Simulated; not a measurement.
# Ni3Zn, a composed functional: a self-consistent calculation at fixed positions

Program: an electronic-structure code (development build), plane waves with its own PAW datasets. The cell is a known structure type with other elements put in, at an estimated volume. It was generated, and needn't be a real material.

## Input

Lengths are in Å, energies in eV and positions fractional. Keys for the starting density, mixing and convergence are left out.

```yaml
crystal:
  lattice:
    - [3.573525, 0.0, 0.0]
    - [0.0, 3.573525, 0.0]
    - [0.0, 0.0, 3.573525]
  atoms:
    - { symbol: Ni, position: [0.0, 0.5, 0.5] }
    - { symbol: Ni, position: [0.5, 0.0, 0.5] }
    - { symbol: Ni, position: [0.5, 0.5, 0.0] }
    - { symbol: Zn, position: [0.0, 0.0, 0.0] }
kpoints:
  mp_grid: { grid: [5, 5, 5], shift: [0.0, 0.0, 0.0] }
magnetization:
  spin_polarized: false
scf:
  occupations: { method: tetrahedron }
  lower_state_search: "off"
hamiltonian:
  pseudopotentials: { kind: paw }
  xc: { exchange: r2scan, correlation: pbesol }
basis:
  ecutwfc: 500
```

## Result

- Free energy: -20880.0728 eV per cell, -5220.0182 eV per atom (its zero depends on the PAW datasets)
- Valence electrons: 66
- k-points at the start of the run: 10
- Spin: not polarised

Electrons near each atom are the smooth valence density's integral over a sphere (radii in Å: Ni 1.38, Zn 1.40). The spheres may overlap, only waves up to 11 Å⁻¹ are summed, and the values aren't ionic charges.

| Atom | Electrons |
|---|---|
| Ni 1 | 17.87 |
| Ni 2 | 17.87 |
| Ni 3 | 17.87 |
| Zn 4 | 11.74 |

Long-wave Fourier components of the smooth valence density, as its integral over the cell times exp(-iG·r), in electrons:

| h k l | d, Å | Re | Im |
|---|---|---|---|
| 0 0 1 | 3.574 | -5.48 | 0.00 |
| 0 1 0 | 3.574 | -5.48 | 0.00 |
| 1 0 0 | 3.574 | -5.48 | 0.00 |
| 0 1 1 | 2.527 | -4.81 | 0.00 |
| 0 1 -1 | 2.527 | -4.81 | 0.00 |
| 1 0 1 | 2.527 | -4.81 | 0.00 |
| 1 0 -1 | 2.527 | -4.81 | 0.00 |
| 1 1 0 | 2.527 | -4.81 | 0.00 |
| 1 -1 0 | 2.527 | -4.81 | 0.00 |
| 1 1 1 | 2.063 | 38.8 | 0.00 |
| 1 1 -1 | 2.063 | 38.8 | 0.00 |
| 1 -1 1 | 2.063 | 38.8 | 0.00 |
| 1 -1 -1 | 2.063 | 38.8 | 0.00 |
| 0 0 2 | 1.787 | 34.3 | 0.00 |

This state isn't known to be the ground state.
